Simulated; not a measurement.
# O6RuBa2Y, r2SCAN: a self-consistent calculation at fixed positions

Program: an electronic-structure code (development build), plane waves with its own PAW datasets. The cell is a known structure type with other elements put in, at an estimated volume. It was generated, and needn't be a real material.

## Input

Lengths are in Å, energies in eV and positions fractional. Keys for the starting density, mixing and convergence are left out.

```yaml
crystal:
  lattice:
    - [0.0, 4.16828458, 4.16828458]
    - [4.16828458, 0.0, 4.16828458]
    - [4.16828458, 4.16828458, 0.0]
  atoms:
    - { symbol: O, position: [0.7656, 0.2344, 0.2344] }
    - { symbol: O, position: [0.2344, 0.7656, 0.2344] }
    - { symbol: O, position: [0.2344, 0.7656, 0.7656] }
    - { symbol: O, position: [0.7656, 0.2344, 0.7656] }
    - { symbol: O, position: [0.2344, 0.2344, 0.7656] }
    - { symbol: O, position: [0.7656, 0.7656, 0.2344] }
    - { symbol: Ru, position: [0.0, 0.0, 0.0] }
    - { symbol: Ba, position: [0.25, 0.25, 0.25] }
    - { symbol: Ba, position: [0.75, 0.75, 0.75] }
    - { symbol: "Y", position: [0.5, 0.5, 0.5] }
kpoints:
  mp_grid: { grid: [4, 4, 4], shift: [0.0, 0.0, 0.0] }
magnetization:
  spin_polarized: false
scf:
  occupations: { method: gaussian, width: 0.0337 }
  lower_state_search: "off"
hamiltonian:
  pseudopotentials: { kind: paw }
  xc: r2scan
basis:
  ecutwfc: 500
```

## Result

- Free energy: -25101.8427 eV per cell, -2510.1843 eV per atom (its zero depends on the PAW datasets)
- Energy extrapolated to zero smearing: -25101.8408 eV per cell
- Valence electrons: 83
- k-points at the start of the run: 8
- Spin: not polarised

Electrons near each atom are the smooth valence density's integral over a sphere (radii in Å: O 0.95, Ru 1.40, Ba 1.40, Y 1.40). The spheres may overlap, only waves up to 11 Å⁻¹ are summed, and the values aren't ionic charges.

| Atom | Electrons |
|---|---|
| O 1 | 5.72 |
| O 2 | 5.72 |
| O 3 | 5.72 |
| O 4 | 5.72 |
| O 5 | 5.72 |
| O 6 | 5.72 |
| Ru 7 | 15.89 |
| Ba 8 | 7.36 |
| Ba 9 | 7.36 |
| Y 10 | 9.21 |

Long-wave Fourier components of the smooth valence density, as its integral over the cell times exp(-iG·r), in electrons:

| h k l | d, Å | Re | Im |
|---|---|---|---|
| 0 1 0 | 4.813 | 8.02 | 0.00 |
| 1 0 0 | 4.813 | 8.02 | 0.00 |
| 1 1 1 | 4.813 | 8.02 | 0.00 |
| 0 0 1 | 4.813 | 8.02 | 0.00 |
| 0 1 1 | 4.168 | 18.8 | 0.00 |
| 1 0 1 | 4.168 | 18.8 | 0.00 |
| 1 1 0 | 4.168 | 18.8 | 0.00 |
| 1 2 1 | 2.947 | 12.4 | 0.00 |
| 1 -1 0 | 2.947 | 12.4 | 0.00 |
| 2 1 1 | 2.947 | 12.4 | 0.00 |
| 0 1 -1 | 2.947 | 12.4 | 0.00 |
| 1 0 -1 | 2.947 | 12.4 | 0.00 |
| 1 1 2 | 2.947 | 12.4 | 0.00 |
| 0 1 2 | 2.514 | 2.88 | 0.00 |

This state isn't known to be the ground state.
